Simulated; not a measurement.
# Cs2Lu2Cd2Te6, PBE: a self-consistent calculation at fixed positions

Program: an electronic-structure code (development build), plane waves with its own PAW datasets. The cell is strained, with displaced atoms. It was generated, and needn't be a real material.

## Input

Lengths are in Å, energies in eV and positions fractional. Keys for the starting density, mixing and convergence are left out.

```yaml
crystal:
  lattice:
    - [4.346019, -0.047968, 0.008405]
    - [2.2639, -8.243828, 0.025391]
    - [-0.022075, 0.029371, -11.49993]
  atoms:
    - { symbol: Cs, position: [0.794443, 0.488075, 0.245756] }
    - { symbol: Cs, position: [0.213382, 0.5173, 0.747454] }
    - { symbol: Lu, position: [0.000637, 0.000449, 0.503177] }
    - { symbol: Lu, position: [0.010512, 0.003839, 0.009102] }
    - { symbol: Cd, position: [0.384151, 0.059433, 0.264974] }
    - { symbol: Cd, position: [0.553466, 0.918291, 0.756312] }
    - { symbol: Te, position: [0.387768, 0.270968, 0.441786] }
    - { symbol: Te, position: [0.659595, 0.753679, 0.932922] }
    - { symbol: Te, position: [0.58955, 0.738063, 0.520147] }
    - { symbol: Te, position: [0.3188, 0.240127, 0.042043] }
    - { symbol: Te, position: [0.05072, 0.879899, 0.251352] }
    - { symbol: Te, position: [0.939178, 0.13662, 0.726396] }
kpoints:
  mp_grid: { grid: [4, 3, 2], shift: [0.5, 0.0, 0.5] }
magnetization:
  spin_polarized: false
scf:
  occupations: { method: gaussian, width: 0.0454 }
  lower_state_search: "off"
hamiltonian:
  pseudopotentials: { kind: paw }
  xc: pbe
basis:
  ecutwfc: 420
```

## Result

- Free energy: -99205.1626 eV per cell, -8267.0969 eV per atom (its zero depends on the PAW datasets)
- Energy extrapolated to zero smearing: -99205.1626 eV per cell
- Valence electrons: 204
- k-points at the start of the run: 12
- Spin: not polarised

Electrons near each atom are the smooth valence density's integral over a sphere (radii in Å: Cs 1.40, Lu 1.40, Cd 1.40, Te 1.40). The spheres may overlap, only waves up to 11 Å⁻¹ are summed, and the values aren't ionic charges.

| Atom | Electrons |
|---|---|
| Cs 1 | 6.71 |
| Cs 2 | 6.70 |
| Lu 3 | 22.82 |
| Lu 4 | 22.81 |
| Cd 5 | 19.00 |
| Cd 6 | 18.90 |
| Te 7 | 14.19 |
| Te 8 | 14.31 |
| Te 9 | 14.17 |
| Te 10 | 14.25 |
| Te 11 | 14.38 |
| Te 12 | 14.24 |

Long-wave Fourier components of the smooth valence density, as its integral over the cell times exp(-iG·r), in electrons:

| h k l | d, Å | Re | Im |
|---|---|---|---|
| 0 0 1 | 11.500 | -4.18 | -2.27 |
| 0 1 0 | 8.218 | 84.1 | 1.01 |
| 0 1 -1 | 6.702 | 14.3 | 2.88 |
| 0 1 1 | 6.670 | -11.5 | -2.23 |
| 0 0 2 | 5.750 | 13.8 | 6.01 |
| 0 1 -2 | 4.723 | 11.1 | 0.00 |
| 0 1 2 | 4.700 | -2.46 | -4.08 |
| 1 1 0 | 4.224 | -4.50 | -13.2 |
| 1 0 0 | 4.178 | 7.17 | -8.30 |
| 0 2 0 | 4.109 | 21.3 | 1.88 |
| 1 1 -1 | 3.971 | -15.8 | 0.09 |
| 1 1 1 | 3.959 | -2.58 | -2.17 |
| 1 0 -1 | 3.930 | 31.0 | 2.97 |
| 1 0 1 | 3.924 | -18.4 | -4.63 |

This state isn't known to be the ground state.
